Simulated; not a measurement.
# Pt3S3Cs2, HSE06: a self-consistent calculation at fixed positions

Program: an electronic-structure code (development build), plane waves with its own PAW datasets. The cell is a crystal's, with a point defect. It was generated, and needn't be a real material.

## Input

Lengths are in Å, energies in eV and positions fractional. Keys for the starting density, mixing and convergence are left out.

```yaml
crystal:
  lattice:
    - [-5.421761, 0.090854, 3.116511]
    - [5.458319, -0.027728, 3.178643]
    - [-0.055971, 6.841194, 3.214753]
  atoms:
    - { symbol: Pt, position: [0.012764, 0.974702, 0.01559] }
    - { symbol: S, position: [0.792735, 0.082416, 0.1952] }
    - { symbol: S, position: [0.95045, 0.280461, 0.79542] }
    - { symbol: S, position: [0.046151, 0.714214, 0.235331] }
    - { symbol: Pt, position: [0.005851, 0.512328, 0.009261] }
    - { symbol: Pt, position: [0.498325, 0.998721, 0.008206] }
    - { symbol: Cs, position: [0.661463, 0.635909, 0.671933] }
    - { symbol: Cs, position: [0.31005, 0.306768, 0.310339] }
kpoints:
  mp_grid: { grid: [2, 2, 2], shift: [0, 0, 0] }
magnetization:
  spin_polarized: false
scf:
  occupations: { method: fermi_dirac }
hamiltonian:
  pseudopotentials: { kind: paw }
  xc: hse06
basis:
  ecutwfc: 420
```

## Result

The hybrid ran on the mesh above. Its free energy and density were then corrected to a 4×4×3 mesh, by adding the change that a PBE run showed between the two meshes.

- Free energy: -51639.2520 eV per cell, -6454.9065 eV per atom (its zero depends on the PAW datasets)
- Valence electrons: 90
- k-points at the start of the run: 8
- Spin: not polarised

Electrons near each atom are the smooth valence density's integral over a sphere (radii in Å: Pt 1.40, S 1.32, Cs 1.40). The spheres may overlap, only waves up to 11 Å⁻¹ are summed, and the values aren't ionic charges.

| Atom | Electrons |
|---|---|
| Pt 1 | 17.28 |
| S 2 | 5.73 |
| S 3 | 5.48 |
| S 4 | 5.68 |
| Pt 5 | 17.16 |
| Pt 6 | 17.01 |
| Cs 7 | 6.69 |
| Cs 8 | 6.70 |

Long-wave Fourier components of the smooth valence density, as its integral over the cell times exp(-iG·r), in electrons:

| h k l | d, Å | Re | Im |
|---|---|---|---|
| 0 0 1 | 6.807 | 46.3 | -8.62 |
| 1 -1 0 | 5.439 | -9.33 | -0.84 |
| 0 1 1 | 5.092 | 16.1 | -4.34 |
| 1 0 1 | 5.085 | 10.9 | -4.12 |
| 0 1 0 | 5.069 | 11.0 | 0.32 |
| 1 0 0 | 4.987 | 19.3 | 1.98 |
| 1 -1 1 | 4.295 | -22.4 | -0.70 |
| 1 -1 -1 | 4.204 | -16.3 | -2.46 |
| 1 0 2 | 3.529 | 14.2 | -4.39 |
| 0 1 2 | 3.505 | 20.0 | 1.90 |
| 0 1 -1 | 3.483 | 15.5 | 6.42 |
| 1 0 -1 | 3.432 | 19.8 | 2.05 |
| 0 0 2 | 3.404 | 22.7 | -6.37 |
| 1 1 1 | 3.147 | 2.96 | 2.55 |

This state isn't known to be the ground state.
